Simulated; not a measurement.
# B2Ir3Er, r2SCAN: a self-consistent calculation at fixed positions

Program: an electronic-structure code (development build), plane waves with its own PAW datasets. The cell is a slab in vacuum. It was generated, and needn't be a real material.

## Input

Lengths are in Å, energies in eV and positions fractional. Keys for the starting density, mixing and convergence are left out.

```yaml
crystal:
  lattice:
    - [3.121746, 0.0, 0.0]
    - [0.091594, 5.39692, 0.0]
    - [0.0, 0.0, 20.94313395]
  atoms:
    - { symbol: B, position: [0.001647, 0.819111, 0.59413906] }
    - { symbol: B, position: [0.003852, 0.734285, 0.45669315] }
    - { symbol: Ir, position: [0.464089, 0.545208, 0.43358491] }
    - { symbol: Ir, position: [0.522797, 0.058641, 0.40586094] }
    - { symbol: Ir, position: [0.510451, 0.789093, 0.52457444] }
    - { symbol: Er, position: [0.015824, 0.285553, 0.53046748] }
kpoints:
  mp_grid: { grid: [6, 4, 1], shift: [0.0, 0.0, 0.0] }
magnetization:
  spin_polarized: true
scf:
  occupations: { method: gaussian, width: 0.0422 }
hamiltonian:
  pseudopotentials: { kind: paw }
  xc: r2scan
efield:
  axis: 3
  dipole_correction: true
basis:
  ecutwfc: 500
```

## Result

- Free energy: -48254.0323 eV per cell, -8042.3387 eV per atom (its zero depends on the PAW datasets)
- Energy extrapolated to zero smearing: -48254.0307 eV per cell
- Valence electrons: 79
- k-points at the start of the run: 14
- Spin: collinear
- Total spin moment of the cell: about 2.3 μB

Electrons near each atom are the smooth valence density's integral over a sphere (radii in Å: B 1.15, Ir 1.40, Er 1.40). The spheres may overlap, only waves up to 11 Å⁻¹ are summed, and the values aren't ionic charges. The spin moments are the program's own, from other spheres that don't overlap.

| Atom | Electrons | Spin moment, μB |
|---|---|---|
| B 1 | 2.52 | -0.26 |
| B 2 | 3.76 | 0.01 |
| Ir 3 | 16.65 | 0.00 |
| Ir 4 | 15.67 | -0.06 |
| Ir 5 | 16.59 | -0.01 |
| Er 6 | 19.87 | 2.85 |

Long-wave Fourier components of the smooth valence density, as its integral over the cell times exp(-iG·r), in electrons:

| h k l | d, Å | Re | Im |
|---|---|---|---|
| 0 0 1 | 20.943 | -72.5 | -8.63 |
| 0 0 2 | 10.472 | 55.4 | 13.1 |
| 0 0 3 | 6.981 | -33.4 | -11.2 |
| 0 1 0 | 5.397 | -0.27 | -1.09 |
| 0 0 4 | 5.236 | 13.0 | 3.36 |
| 0 1 1 | 5.226 | 0.93 | -0.57 |
| 0 1 -1 | 5.226 | 2.01 | 2.37 |
| 0 1 2 | 4.797 | -4.31 | 1.12 |
| 0 1 -2 | 4.797 | -4.36 | -2.03 |
| 0 1 3 | 4.270 | 9.01 | 0.22 |
| 0 1 -3 | 4.270 | 5.09 | -0.27 |
| 0 0 5 | 4.189 | 1.16 | 7.82 |
| 0 1 4 | 3.758 | -12.8 | -3.15 |
| 0 1 -4 | 3.758 | -2.83 | 3.68 |

This state isn't known to be the ground state. An open f shell has many self-consistent states, and a run often ends in a higher one.
